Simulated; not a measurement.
# Hg2Cs4S4, PBE: a self-consistent calculation at fixed positions

Program: an electronic-structure code (development build), plane waves with its own PAW datasets. The cell is a known structure type with other elements put in, at an estimated volume. It was generated, and needn't be a real material.

## Input

Lengths are in Å, energies in eV and positions fractional. Keys for the starting density, mixing and convergence are left out.

```yaml
crystal:
  lattice:
    - [7.928284, 0.0, 0.0]
    - [0.0, 10.006324, 0.0]
    - [0.0, 0.0, 4.563493]
  atoms:
    - { symbol: Hg, position: [0.5, 0.5, 0.0] }
    - { symbol: Hg, position: [0.0, 0.0, 0.0] }
    - { symbol: Cs, position: [0.39222, 0.83311, 0.5] }
    - { symbol: Cs, position: [0.60778, 0.16689, 0.5] }
    - { symbol: Cs, position: [0.89222, 0.66689, 0.5] }
    - { symbol: Cs, position: [0.10778, 0.33311, 0.5] }
    - { symbol: S, position: [0.23025, 0.59445, 0.0] }
    - { symbol: S, position: [0.76975, 0.40555, 0.0] }
    - { symbol: S, position: [0.73025, 0.90555, 0.0] }
    - { symbol: S, position: [0.26975, 0.09445, 0.0] }
kpoints:
  mp_grid: { grid: [3, 2, 4], shift: [0.5, 0.0, 0.0] }
magnetization:
  spin_polarized: false
scf:
  occupations: { method: fermi_dirac }
  lower_state_search: "off"
hamiltonian:
  pseudopotentials: { kind: paw }
  xc: pbe
basis:
  ecutwfc: 420
```

## Result

- Free energy: -53926.8686 eV per cell, -5392.6869 eV per atom (its zero depends on the PAW datasets)
- Energy extrapolated to zero smearing: -53926.8686 eV per cell
- Valence electrons: 100
- k-points at the start of the run: 12
- Spin: not polarised

Electrons near each atom are the smooth valence density's integral over a sphere (radii in Å: Hg 1.40, Cs 1.40, S 1.32). The spheres may overlap, only waves up to 11 Å⁻¹ are summed, and the values aren't ionic charges.

| Atom | Electrons |
|---|---|
| Hg 1 | 18.70 |
| Hg 2 | 18.70 |
| Cs 3 | 6.70 |
| Cs 4 | 6.70 |
| Cs 5 | 6.70 |
| Cs 6 | 6.70 |
| S 7 | 5.30 |
| S 8 | 5.30 |
| S 9 | 5.30 |
| S 10 | 5.30 |

Long-wave Fourier components of the smooth valence density, as its integral over the cell times exp(-iG·r), in electrons:

| h k l | d, Å | Re | Im |
|---|---|---|---|
| 1 1 0 | 6.214 | 22.6 | 0.00 |
| 1 -1 0 | 6.214 | 22.6 | 0.00 |
| 0 2 0 | 5.003 | 28.5 | 0.00 |
| 0 0 1 | 4.564 | 28.1 | 0.00 |
| 1 2 0 | 4.231 | -4.57 | 0.00 |
| 1 -2 0 | 4.231 | 4.57 | 0.00 |
| 2 0 0 | 3.964 | 18.4 | 0.00 |
| 2 1 0 | 3.686 | -12.6 | 0.00 |
| 2 -1 0 | 3.686 | 12.6 | 0.00 |
| 1 1 1 | 3.678 | 33.9 | 0.00 |
| 1 1 -1 | 3.678 | 33.9 | 0.00 |
| 1 -1 1 | 3.678 | 33.9 | 0.00 |
| 1 -1 -1 | 3.678 | 33.9 | 0.00 |
| 0 2 1 | 3.372 | 39.4 | 0.00 |

This state isn't known to be the ground state.
